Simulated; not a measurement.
# Pd3F9Sb, a composed functional: a self-consistent calculation at fixed positions

Program: an electronic-structure code (development build), plane waves with its own PAW datasets. The cell is a crystal's, with a point defect. It was generated, and needn't be a real material.

## Input

Lengths are in Å, energies in eV and positions fractional. Keys for the starting density, mixing and convergence are left out.

```yaml
crystal:
  lattice:
    - [2.6287, 4.660684, 0.041997]
    - [-2.655047, 4.675896, -0.015515]
    - [0.080258, 0.021336, 7.279013]
  atoms:
    - { symbol: Pd, position: [0.043442, 0.995008, 0.991019] }
    - { symbol: Pd, position: [0.292726, 0.337076, 0.681359] }
    - { symbol: Pd, position: [0.648027, 0.70196, 0.32565] }
    - { symbol: F, position: [0.688365, 0.89755, 0.471248] }
    - { symbol: F, position: [0.366232, 0.638349, 0.522729] }
    - { symbol: F, position: [0.963021, 0.32186, 0.488385] }
    - { symbol: F, position: [0.134012, 0.671085, 0.195369] }
    - { symbol: F, position: [0.177549, 0.176089, 0.146797] }
    - { symbol: F, position: [0.638863, 0.191123, 0.182483] }
    - { symbol: F, position: [0.853693, 0.360593, 0.823614] }
    - { symbol: F, position: [0.339093, 0.82789, 0.823032] }
    - { symbol: F, position: [0.832085, 0.837312, 0.831648] }
    - { symbol: Sb, position: [0.988019, 0.078517, 0.33168] }
kpoints:
  mp_grid: { grid: [4, 4, 3], shift: [0.5, 0.0, 0.5] }
magnetization:
  spin_polarized: false
scf:
  occupations: { method: methfessel_paxton, width: 0.0907 }
  lower_state_search: "off"
hamiltonian:
  pseudopotentials: { kind: paw }
  xc: { exchange: r2scan, correlation: pbesol }
basis:
  ecutwfc: 500
```

## Result

- Free energy: -34774.2923 eV per cell, -2674.9456 eV per atom (its zero depends on the PAW datasets)
- Energy extrapolated to zero smearing: -34774.2918 eV per cell
- Valence electrons: 132
- k-points at the start of the run: 24
- Spin: not polarised

Electrons near each atom are the smooth valence density's integral over a sphere (radii in Å: Pd 1.40, F 0.96, Sb 1.40). The spheres may overlap, only waves up to 11 Å⁻¹ are summed, and the values aren't ionic charges.

| Atom | Electrons |
|---|---|
| Pd 1 | 17.84 |
| Pd 2 | 16.75 |
| Pd 3 | 18.27 |
| F 4 | 7.05 |
| F 5 | 6.67 |
| F 6 | 6.97 |
| F 7 | 6.73 |
| F 8 | 6.88 |
| F 9 | 6.74 |
| F 10 | 6.64 |
| F 11 | 6.73 |
| F 12 | 6.62 |
| Sb 13 | 14.28 |

Long-wave Fourier components of the smooth valence density, as its integral over the cell times exp(-iG·r), in electrons:

| h k l | d, Å | Re | Im |
|---|---|---|---|
| 0 0 1 | 7.278 | -6.06 | -10.6 |
| 1 1 0 | 4.668 | 8.32 | -11.9 |
| 0 1 0 | 4.609 | 14.9 | -0.18 |
| 1 0 0 | 4.586 | 18.7 | -3.28 |
| 1 1 1 | 3.940 | 6.17 | -5.86 |
| 0 1 -1 | 3.923 | 10.3 | 9.07 |
| 1 0 1 | 3.919 | 32.0 | -10.5 |
| 1 1 -1 | 3.919 | 26.8 | 9.05 |
| 0 1 1 | 3.866 | 25.9 | -12.9 |
| 1 0 -1 | 3.842 | 1.24 | -1.82 |
| 0 0 2 | 3.639 | -11.8 | 12.7 |
| 1 0 2 | 2.881 | -17.6 | 6.84 |
| 0 1 -2 | 2.879 | 31.9 | -8.09 |
| 1 1 2 | 2.878 | 35.2 | -0.09 |

This state isn't known to be the ground state.
